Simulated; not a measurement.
# O2Sn4Ba4Mn4, r2SCAN: a self-consistent calculation at fixed positions

Program: an electronic-structure code (development build), plane waves with its own PAW datasets. The cell is a slab in vacuum. It was generated, and needn't be a real material.

## Input

Lengths are in Å, energies in eV and positions fractional. Keys for the starting density, mixing and convergence are left out.

```yaml
crystal:
  lattice:
    - [4.56511, 0.0, 0.0]
    - [-2.345828, 3.921493, 0.0]
    - [0.0, 0.0, 29.877188]
  atoms:
    - { symbol: O, position: [0.343861, 0.679345, 0.03423] }
    - { symbol: O, position: [0.659301, 0.305945, 0.373497] }
    - { symbol: Sn, position: [0.323512, 0.537298, 0.458171] }
    - { symbol: Sn, position: [0.667096, 0.315244, 0.124165] }
    - { symbol: Sn, position: [0.338974, 0.615532, 0.278119] }
    - { symbol: Sn, position: [0.669765, 0.263937, 0.607768] }
    - { symbol: Ba, position: [0.961083, 0.955595, 0.372901] }
    - { symbol: Ba, position: [0.035948, 0.023317, 0.037525] }
    - { symbol: Ba, position: [0.979278, 0.927157, 0.207645] }
    - { symbol: Ba, position: [0.993321, 0.924715, 0.547667] }
    - { symbol: Mn, position: [0.345849, 0.597475, 0.63411] }
    - { symbol: Mn, position: [0.680495, 0.283516, 0.298117] }
    - { symbol: Mn, position: [0.321743, 0.653667, 0.097137] }
    - { symbol: Mn, position: [0.660354, 0.29069, 0.436642] }
kpoints:
  mp_grid: { grid: [5, 5, 1], shift: [0.5, 0.5, 0.0] }
magnetization:
  spin_polarized: false
scf:
  occupations: { method: fermi_dirac }
  lower_state_search: "off"
hamiltonian:
  pseudopotentials: { kind: paw }
  xc: r2scan
basis:
  ecutwfc: 500
```

## Result

- Free energy: -64760.3661 eV per cell, -4625.7404 eV per atom (its zero depends on the PAW datasets)
- Energy extrapolated to zero smearing: -64759.9902 eV per cell
- Valence electrons: 168
- k-points at the start of the run: 13
- Spin: not polarised

Electrons near each atom are the smooth valence density's integral over a sphere (radii in Å: O 0.95, Sn 1.40, Ba 1.40, Mn 1.40). The spheres may overlap, only waves up to 11 Å⁻¹ are summed, and the values aren't ionic charges.

| Atom | Electrons |
|---|---|
| O 1 | 5.66 |
| O 2 | 5.67 |
| Sn 3 | 12.39 |
| Sn 4 | 12.33 |
| Sn 5 | 12.42 |
| Sn 6 | 12.41 |
| Ba 7 | 7.44 |
| Ba 8 | 7.42 |
| Ba 9 | 7.38 |
| Ba 10 | 7.41 |
| Mn 11 | 14.05 |
| Mn 12 | 14.23 |
| Mn 13 | 14.59 |
| Mn 14 | 14.64 |

Long-wave Fourier components of the smooth valence density, as its integral over the cell times exp(-iG·r), in electrons:

| h k l | d, Å | Re | Im |
|---|---|---|---|
| 0 0 1 | 29.877 | -35.2 | -57.4 |
| 0 0 2 | 14.939 | 16.7 | -26.6 |
| 0 0 3 | 9.959 | 18.5 | -12.1 |
| 0 0 4 | 7.469 | -26.4 | -20.0 |
| 0 0 5 | 5.975 | -3.76 | -36.8 |
| 0 0 6 | 4.979 | -24.1 | 45.3 |
| 0 0 7 | 4.268 | 14.3 | -14.5 |
| 1 -1 0 | 3.973 | -23.4 | 8.39 |
| 1 -1 1 | 3.938 | -2.53 | 17.1 |
| 1 -1 -1 | 3.938 | 9.89 | -3.24 |
| 0 1 0 | 3.921 | -29.0 | -11.6 |
| 1 0 0 | 3.918 | -28.4 | 1.32 |
| 0 1 1 | 3.888 | 2.07 | 26.3 |
| 0 1 -1 | 3.888 | 18.6 | 13.8 |

This state isn't known to be the ground state.
